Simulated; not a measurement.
# Cl2, a composed functional: a self-consistent calculation at fixed positions

Program: an electronic-structure code (development build), plane waves with its own PAW datasets. The system is an isolated atom, molecule or cluster in a periodic box.

## Input

Lengths are in Å, energies in eV and positions fractional. Keys for the starting density, mixing and convergence are left out.

```yaml
crystal:
  lattice:
    - [10.718597, 0.0, 0.0]
    - [0.0, 12.872753, 0.0]
    - [0.0, 0.0, 10.573668]
  atoms:
    - { symbol: Cl, position: [0.358618, 0.06089, 0.633693] }
    - { symbol: Cl, position: [0.290075, 0.143681, 0.796555] }
kpoints:
  mp_grid: { grid: [1, 1, 1], shift: [0.0, 0.0, 0.0] }
magnetization:
  spin_polarized: false
scf:
  occupations: { method: fermi_dirac, width: 0.0544 }
  lower_state_search: "off"
hamiltonian:
  pseudopotentials: { kind: paw }
  xc: { exchange: r2scan, correlation: pbe }
basis:
  ecutwfc: 500
```

## Result

- Free energy: -2166.9416 eV per cell, -1083.4708 eV per atom (its zero depends on the PAW datasets)
- Energy extrapolated to zero smearing: -2166.9416 eV per cell
- Valence electrons: 14
- k-points at the start of the run: 1
- Spin: not polarised

Electrons near each atom are the smooth valence density's integral over a sphere (radii in Å: Cl 1.28). The spheres may overlap, only waves up to 11 Å⁻¹ are summed, and the values aren't ionic charges.

| Atom | Electrons |
|---|---|
| Cl 1 | 6.07 |
| Cl 2 | 6.07 |

Long-wave Fourier components of the smooth valence density, as its integral over the cell times exp(-iG·r), in electrons:

| h k l | d, Å | Re | Im |
|---|---|---|---|
| 0 1 0 | 12.873 | 10.4 | -7.79 |
| 1 0 0 | 10.719 | -5.81 | -11.5 |
| 0 0 1 | 10.574 | -2.51 | 11.3 |
| 1 1 0 | 8.237 | -11.3 | -5.62 |
| 1 -1 0 | 8.237 | 1.97 | -11.1 |
| 0 1 1 | 8.171 | 3.77 | 8.37 |
| 0 1 -1 | 8.171 | -9.29 | -7.97 |
| 1 0 1 | 7.527 | 11.5 | -2.92 |
| 1 0 -1 | 7.527 | -7.26 | 5.94 |
| 1 1 1 | 6.498 | 6.40 | -7.91 |
| 1 1 -1 | 6.498 | -2.56 | 10.4 |
| 1 -1 1 | 6.498 | 11.0 | 4.57 |
| 1 -1 -1 | 6.498 | -6.70 | 0.29 |
| 0 2 0 | 6.436 | 2.92 | -9.94 |

This state isn't known to be the ground state.
